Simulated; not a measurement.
# YCl6LiCs2, PBE: a self-consistent calculation at fixed positions

Program: an electronic-structure code (development build), plane waves with its own PAW datasets. The cell is a slab in vacuum. It was generated, and needn't be a real material.

## Input

Lengths are in Å, energies in eV and positions fractional. Keys for the starting density, mixing and convergence are left out.

```yaml
crystal:
  lattice:
    - [7.400849, 0.0, 0.0]
    - [3.707349, -6.409476, 0.0]
    - [0.0, 0.0, 23.48572829]
  atoms:
    - { symbol: "Y", position: [0.28882, 0.319522, 0.59754663] }
    - { symbol: Cl, position: [0.278659, 0.797233, 0.40455556] }
    - { symbol: Cl, position: [0.803861, 0.280845, 0.40415997] }
    - { symbol: Cl, position: [0.957971, 0.467913, 0.53383963] }
    - { symbol: Cl, position: [0.460788, 0.950312, 0.53472823] }
    - { symbol: Cl, position: [0.458839, 0.471649, 0.53021589] }
    - { symbol: Cl, position: [0.788772, 0.800332, 0.40245337] }
    - { symbol: Li, position: [0.613505, 0.625901, 0.46679201] }
    - { symbol: Cs, position: [0.315133, 0.282274, 0.40434174] }
    - { symbol: Cs, position: [0.960587, 0.959648, 0.53675784] }
kpoints:
  mp_grid: { grid: [3, 3, 1], shift: [0.0, 0.0, 0.0] }
magnetization:
  spin_polarized: false
scf:
  occupations: { method: fermi_dirac }
hamiltonian:
  pseudopotentials: { kind: paw }
  xc: pbe
basis:
  ecutwfc: 420
efield:
  axis: 3
  dipole_correction: true
```

## Result

- Free energy: -21885.4756 eV per cell, -2188.5476 eV per atom (its zero depends on the PAW datasets)
- Energy extrapolated to zero smearing: -21885.3376 eV per cell
- Valence electrons: 74
- k-points at the start of the run: 5
- Spin: not polarised

Electrons near each atom are the smooth valence density's integral over a sphere (radii in Å: Y 1.40, Cl 1.28, Li 1.40, Cs 1.40). The spheres may overlap, only waves up to 11 Å⁻¹ are summed, and the values aren't ionic charges.

| Atom | Electrons |
|---|---|
| Y 1 | 8.70 |
| Cl 2 | 6.09 |
| Cl 3 | 6.08 |
| Cl 4 | 6.19 |
| Cl 5 | 6.17 |
| Cl 6 | 6.20 |
| Cl 7 | 6.08 |
| Li 8 | 2.54 |
| Cs 9 | 6.68 |
| Cs 10 | 6.67 |

Long-wave Fourier components of the smooth valence density, as its integral over the cell times exp(-iG·r), in electrons:

| h k l | d, Å | Re | Im |
|---|---|---|---|
| 0 0 1 | 23.486 | -65.0 | -5.17 |
| 0 0 2 | 11.743 | 42.0 | 6.75 |
| 0 0 3 | 7.829 | -14.6 | -2.82 |
| 1 1 0 | 6.412 | -5.74 | 3.99 |
| 0 1 0 | 6.410 | -3.90 | -5.66 |
| 1 0 0 | 6.406 | -3.63 | -7.04 |
| 1 1 1 | 6.186 | 1.56 | -6.62 |
| 1 1 -1 | 6.186 | 7.36 | 1.11 |
| 0 1 1 | 6.183 | 7.57 | 1.99 |
| 0 1 -1 | 6.183 | -0.69 | 6.29 |
| 1 0 1 | 6.181 | 8.19 | 5.02 |
| 1 0 -1 | 6.181 | -1.73 | 5.89 |
| 0 0 4 | 5.871 | -7.13 | -5.61 |
| 1 1 2 | 5.628 | 3.38 | 5.90 |

This state isn't known to be the ground state.
